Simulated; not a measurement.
# LuPb3, PBE: a self-consistent calculation at fixed positions

Program: an electronic-structure code (development build), plane waves with its own PAW datasets. The cell is a known structure type with other elements put in, then strained and with its atoms displaced. It was generated, and needn't be a real material.

## Input

Lengths are in Å, energies in eV and positions fractional. Keys for the starting density, mixing and convergence are left out.

```yaml
crystal:
  lattice:
    - [4.713628, 0.145935, -0.020187]
    - [0.145935, 4.891114, 0.034582]
    - [-0.020187, 0.034582, 4.755758]
  atoms:
    - { symbol: Lu, position: [0.068762, 0.020773, 0.070937] }
    - { symbol: Pb, position: [0.975088, 0.498017, 0.497691] }
    - { symbol: Pb, position: [0.536012, 0.099877, 0.433986] }
    - { symbol: Pb, position: [0.48183, 0.550834, 0.026447] }
kpoints:
  mp_grid: { grid: [4, 4, 4], shift: [0.5, 0.5, 0.0] }
magnetization:
  spin_polarized: false
scf:
  occupations: { method: cold, width: 0.0775 }
  lower_state_search: "off"
hamiltonian:
  pseudopotentials: { kind: paw }
  xc: pbe
basis:
  ecutwfc: 420
```

## Result

- Free energy: -50450.9201 eV per cell, -12612.7300 eV per atom (its zero depends on the PAW datasets)
- Energy extrapolated to zero smearing: -50450.9200 eV per cell
- Valence electrons: 67
- k-points at the start of the run: 32
- Spin: not polarised

Electrons near each atom are the smooth valence density's integral over a sphere (radii in Å: Lu 1.40, Pb 1.40). The spheres may overlap, only waves up to 11 Å⁻¹ are summed, and the values aren't ionic charges.

| Atom | Electrons |
|---|---|
| Lu 1 | 22.89 |
| Pb 2 | 12.13 |
| Pb 3 | 12.22 |
| Pb 4 | 12.14 |

Long-wave Fourier components of the smooth valence density, as its integral over the cell times exp(-iG·r), in electrons:

| h k l | d, Å | Re | Im |
|---|---|---|---|
| 0 1 0 | 4.884 | 8.68 | -5.80 |
| 0 0 1 | 4.755 | 9.02 | -15.2 |
| 1 0 0 | 4.707 | 8.58 | -5.96 |
| 1 1 0 | 3.497 | 9.90 | -6.63 |
| 0 1 1 | 3.432 | 8.00 | -4.10 |
| 0 1 -1 | 3.382 | 13.2 | 14.3 |
| 1 0 -1 | 3.361 | 8.58 | -8.21 |
| 1 0 1 | 3.330 | 3.16 | -13.4 |
| 1 -1 0 | 3.291 | 8.87 | -6.30 |
| 1 1 1 | 2.822 | 28.5 | -18.2 |
| 1 1 -1 | 2.812 | 32.3 | -7.77 |
| 1 -1 -1 | 2.727 | 34.8 | 6.89 |
| 1 -1 1 | 2.685 | 29.0 | -3.34 |
| 0 2 0 | 2.442 | 26.7 | -12.8 |

This state isn't known to be the ground state.
